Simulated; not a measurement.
# O6Ti2Ba2, r2SCAN +U: a self-consistent calculation at fixed positions

Program: an electronic-structure code (development build), plane waves with its own PAW datasets. The cell matches entry 1542189 of the Crystallography Open Database, at 1.042 times its volume per atom.

## Input

Lengths are in Å, energies in eV and positions fractional. Keys for the starting density, mixing and convergence are left out.

```yaml
crystal:
  lattice:
    - [4.13819469, 0.0, 4.13819469]
    - [0.0, 4.13819469, 0.0]
    - [4.13819469, 0.0, -4.13819469]
  atoms:
    - { symbol: O, position: [0.25, 0.0, 0.75] }
    - { symbol: O, position: [0.75, 0.0, 0.25] }
    - { symbol: O, position: [0.25, 0.0, 0.25] }
    - { symbol: O, position: [0.75, 0.0, 0.75] }
    - { symbol: O, position: [0.0, 0.5, 0.0] }
    - { symbol: O, position: [0.5, 0.5, 0.5] }
    - { symbol: Ti, position: [0.0, 0.5, 0.5] }
    - { symbol: Ti, position: [0.5, 0.5, 0.0] }
    - { symbol: Ba, position: [0.0, 0.0, 0.0] }
    - { symbol: Ba, position: [0.5, 0.0, 0.5] }
kpoints:
  mp_grid: { grid: [3, 4, 3], shift: [0.0, 0.5, 0.0] }
magnetization:
  spin_polarized: true
scf:
  occupations: { method: fermi_dirac, width: 0.0664 }
hamiltonian:
  pseudopotentials: { kind: paw }
  xc: r2scan
  hubbard:
    projectors: all-electron-ortho-atomic
    sites: [{ species: Ti, l: d, u_eff: 2.41 }]
basis:
  ecutwfc: 500
```

## Result

- Free energy: -20332.7649 eV per cell, -2033.2765 eV per atom (its zero depends on the PAW datasets)
- Energy extrapolated to zero smearing: -20332.7479 eV per cell
- Valence electrons: 80
- k-points at the start of the run: 6
- Spin: collinear
- Total spin moment of the cell: about 5.9 μB

Electrons near each atom are the smooth valence density's integral over a sphere (radii in Å: O 0.95, Ti 1.40, Ba 1.40). The spheres may overlap, only waves up to 11 Å⁻¹ are summed, and the values aren't ionic charges. The spin moments are the program's own, from other spheres that don't overlap.

| Atom | Electrons | Spin moment, μB |
|---|---|---|
| O 1 | 5.73 | 0.21 |
| O 2 | 5.73 | 0.21 |
| O 3 | 5.73 | 0.21 |
| O 4 | 5.73 | 0.21 |
| O 5 | 5.74 | 0.23 |
| O 6 | 5.74 | 0.23 |
| Ti 7 | 10.19 | 1.82 |
| Ti 8 | 10.19 | 1.82 |
| Ba 9 | 8.48 | 0.20 |
| Ba 10 | 8.48 | 0.20 |

Long-wave Fourier components of the smooth valence density, as its integral over the cell times exp(-iG·r), in electrons:

| h k l | d, Å | Re | Im |
|---|---|---|---|
| 0 1 0 | 4.138 | 4.17 | 0.00 |
| 1 0 1 | 4.138 | 4.17 | 0.00 |
| 1 0 -1 | 4.138 | 4.17 | 0.00 |
| 0 0 2 | 2.926 | 11.9 | 0.00 |
| 1 1 1 | 2.926 | 11.9 | 0.00 |
| 1 1 -1 | 2.926 | 11.9 | 0.00 |
| 1 -1 1 | 2.926 | 11.9 | 0.00 |
| 1 -1 -1 | 2.926 | 11.9 | 0.00 |
| 2 0 0 | 2.926 | 11.9 | 0.00 |
| 0 1 2 | 2.389 | -30.5 | 0.00 |
| 0 1 -2 | 2.389 | -30.5 | 0.00 |
| 2 1 0 | 2.389 | -30.5 | 0.00 |
| 2 -1 0 | 2.389 | -30.5 | 0.00 |
| 0 2 0 | 2.069 | 32.0 | 0.00 |

This state isn't known to be the ground state.
